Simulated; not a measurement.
# Ni3Mn9N3, a composed functional: a self-consistent calculation at fixed positions

Program: an electronic-structure code (development build), plane waves with its own PAW datasets. The cell is a slab in vacuum. It was generated, and needn't be a real material.

## Input

Lengths are in Å, energies in eV and positions fractional. Keys for the starting density, mixing and convergence are left out.

```yaml
crystal:
  lattice:
    - [4.030829, 0.0, 0.0]
    - [0.003748, 3.849917, 0.0]
    - [0.0, 0.0, 26.99467338]
  atoms:
    - { symbol: Ni, position: [0.043833, 0.019868, 0.39139237], spin: 2.0 }
    - { symbol: Ni, position: [0.12682, 0.985486, 0.53360161], spin: 2.0 }
    - { symbol: Ni, position: [0.18491, 0.962704, 0.68512307], spin: 2.0 }
    - { symbol: Mn, position: [0.002231, 0.48201, 0.32445624], spin: 4.5 }
    - { symbol: Mn, position: [0.048974, 0.503591, 0.46961065], spin: 4.5 }
    - { symbol: Mn, position: [0.136729, 0.525782, 0.60505141], spin: 4.5 }
    - { symbol: Mn, position: [0.527368, 0.991514, 0.31487694], spin: 4.5 }
    - { symbol: Mn, position: [0.583206, 0.031774, 0.4631829], spin: 4.5 }
    - { symbol: Mn, position: [0.634221, 0.990582, 0.61662896], spin: 4.5 }
    - { symbol: Mn, position: [0.552914, 0.450601, 0.39393369], spin: 4.5 }
    - { symbol: Mn, position: [0.643265, 0.452672, 0.53433082], spin: 4.5 }
    - { symbol: Mn, position: [0.658633, 0.530105, 0.68196827], spin: 4.5 }
    - { symbol: "N", position: [0.499051, 0.504704, 0.31916884] }
    - { symbol: "N", position: [0.528807, 0.48987, 0.45402931] }
    - { symbol: "N", position: [0.654246, 0.530093, 0.61493745] }
kpoints:
  mp_grid: { grid: [5, 5, 1], shift: [0.5, 0.5, 0.0] }
magnetization:
  spin_polarized: true
scf:
  occupations: { method: fermi_dirac }
hamiltonian:
  pseudopotentials: { kind: paw }
  xc: { exchange: { b88: 0.64, rpw86: 0.36 }, correlation: lyp }
efield:
  axis: 3
  dipole_correction: true
  amplitude: 0.039
basis:
  ecutwfc: 420
```

## Result

- Free energy: -53935.1762 eV per cell, -3595.6784 eV per atom (its zero depends on the PAW datasets)
- Energy extrapolated to zero smearing: -53934.9382 eV per cell
- Valence electrons: 204
- k-points at the start of the run: 13
- Spin: collinear

Electrons near each atom are the smooth valence density's integral over a sphere (radii in Å: Ni 1.38, Mn 1.40, N 1.02). The spheres may overlap, only waves up to 11 Å⁻¹ are summed, and the values aren't ionic charges. The spin moments are the program's own, from other spheres that don't overlap.

| Atom | Electrons | Spin moment, μB |
|---|---|---|
| Ni 1 | 17.52 | 0.13 |
| Ni 2 | 17.55 | 0.25 |
| Ni 3 | 17.31 | 0.53 |
| Mn 4 | 14.55 | -2.87 |
| Mn 5 | 14.73 | 2.26 |
| Mn 6 | 14.60 | -2.70 |
| Mn 7 | 14.64 | 2.78 |
| Mn 8 | 15.06 | -2.05 |
| Mn 9 | 15.06 | 2.00 |
| Mn 10 | 15.53 | 1.80 |
| Mn 11 | 14.48 | 2.73 |
| Mn 12 | 14.61 | 2.75 |
| N 13 | 5.04 | 0.00 |
| N 14 | 5.39 | -0.03 |
| N 15 | 5.24 | -0.03 |

Long-wave Fourier components of the smooth valence density, as the integral over the cell of the density times exp(-iG·r), in electrons:

| h k l | d, Å | Re | Im |
|---|---|---|---|
| 0 0 1 | 26.995 | -146 | -0.33 |
| 0 0 2 | 13.497 | 29.5 | 1.51 |
| 0 0 3 | 8.998 | 41.3 | -2.91 |
| 0 0 4 | 6.749 | -26.1 | 3.14 |
| 0 0 5 | 5.399 | -21.2 | -1.98 |
| 0 0 6 | 4.499 | 31.3 | 0.69 |
| 1 0 0 | 4.031 | -3.00 | 2.45 |
| 1 0 1 | 3.987 | 3.47 | -1.53 |
| 1 0 -1 | 3.987 | -4.16 | -3.76 |
| 1 0 2 | 3.862 | 3.26 | 2.75 |
| 1 0 -2 | 3.862 | 8.42 | 1.39 |
| 0 0 7 | 3.856 | -0.06 | -0.10 |
| 0 1 0 | 3.850 | -1.16 | -1.46 |
| 0 1 1 | 3.811 | -9.24 | 7.43 |

A later search on this cell and these settings reached a state 7.3 meV per atom lower, so the state above isn't the ground state.
